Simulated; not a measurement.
# Ba4Ge2, PBE: a self-consistent calculation at fixed positions

Program: an electronic-structure code (development build), plane waves with its own PAW datasets. The cell is a known structure type with other elements put in, then strained and with its atoms displaced. It was generated, and needn't be a real material.

## Input

Lengths are in Å, energies in eV and positions fractional. Keys for the starting density, mixing and convergence are left out.

```yaml
crystal:
  lattice:
    - [0.070916, 5.246299, -0.00705]
    - [5.150811, 0.070916, -0.060793]
    - [2.713725, 2.670536, -8.823622]
  atoms:
    - { symbol: Ba, position: [0.521388, 0.038788, 0.989032] }
    - { symbol: Ba, position: [0.966788, 0.457119, 0.005868] }
    - { symbol: Ba, position: [0.315717, 0.309183, 0.383525] }
    - { symbol: Ba, position: [0.683602, 0.648839, 0.647897] }
    - { symbol: Ge, position: [0.160252, 0.162247, 0.715124] }
    - { symbol: Ge, position: [0.857006, 0.849465, 0.29476] }
kpoints:
  mp_grid: { grid: [4, 4, 2], shift: [0.0, 0.0, 0.5] }
magnetization:
  spin_polarized: false
scf:
  occupations: { method: fermi_dirac }
  lower_state_search: "off"
hamiltonian:
  pseudopotentials: { kind: paw }
  xc: pbe
basis:
  ecutwfc: 420
```

## Result

- Free energy: -32389.7473 eV per cell, -5398.2912 eV per atom (its zero depends on the PAW datasets)
- Energy extrapolated to zero smearing: -32389.6662 eV per cell
- Valence electrons: 68
- k-points at the start of the run: 16
- Spin: not polarised

Electrons near each atom are the smooth valence density's integral over a sphere (radii in Å: Ba 1.40, Ge 1.40). The spheres may overlap, only waves up to 11 Å⁻¹ are summed, and the values aren't ionic charges.

| Atom | Electrons |
|---|---|
| Ba 1 | 7.42 |
| Ba 2 | 7.41 |
| Ba 3 | 7.39 |
| Ba 4 | 7.38 |
| Ge 5 | 12.79 |
| Ge 6 | 12.70 |

Long-wave Fourier components of the smooth valence density, as its integral over the cell times exp(-iG·r), in electrons:

| h k l | d, Å | Re | Im |
|---|---|---|---|
| 0 0 1 | 8.788 | -1.01 | 1.63 |
| 1 0 1 | 5.029 | 10.5 | 0.70 |
| 1 0 0 | 5.023 | 8.87 | 1.41 |
| 0 1 1 | 4.972 | 12.2 | -3.82 |
| 0 1 0 | 4.910 | 7.43 | -4.56 |
| 0 0 2 | 4.394 | -10.1 | 1.84 |
| 0 1 2 | 3.913 | -10.4 | -0.18 |
| 1 0 2 | 3.912 | -10.6 | 1.16 |
| 1 0 -1 | 3.903 | -11.3 | 3.67 |
| 0 1 -1 | 3.823 | -11.5 | -0.69 |
| 1 1 1 | 3.725 | 22.2 | -2.88 |
| 1 -1 0 | 3.625 | 21.4 | -1.76 |
| 1 1 2 | 3.453 | -17.1 | 0.20 |
| 1 1 0 | 3.407 | -20.0 | -0.40 |

This state isn't known to be the ground state.
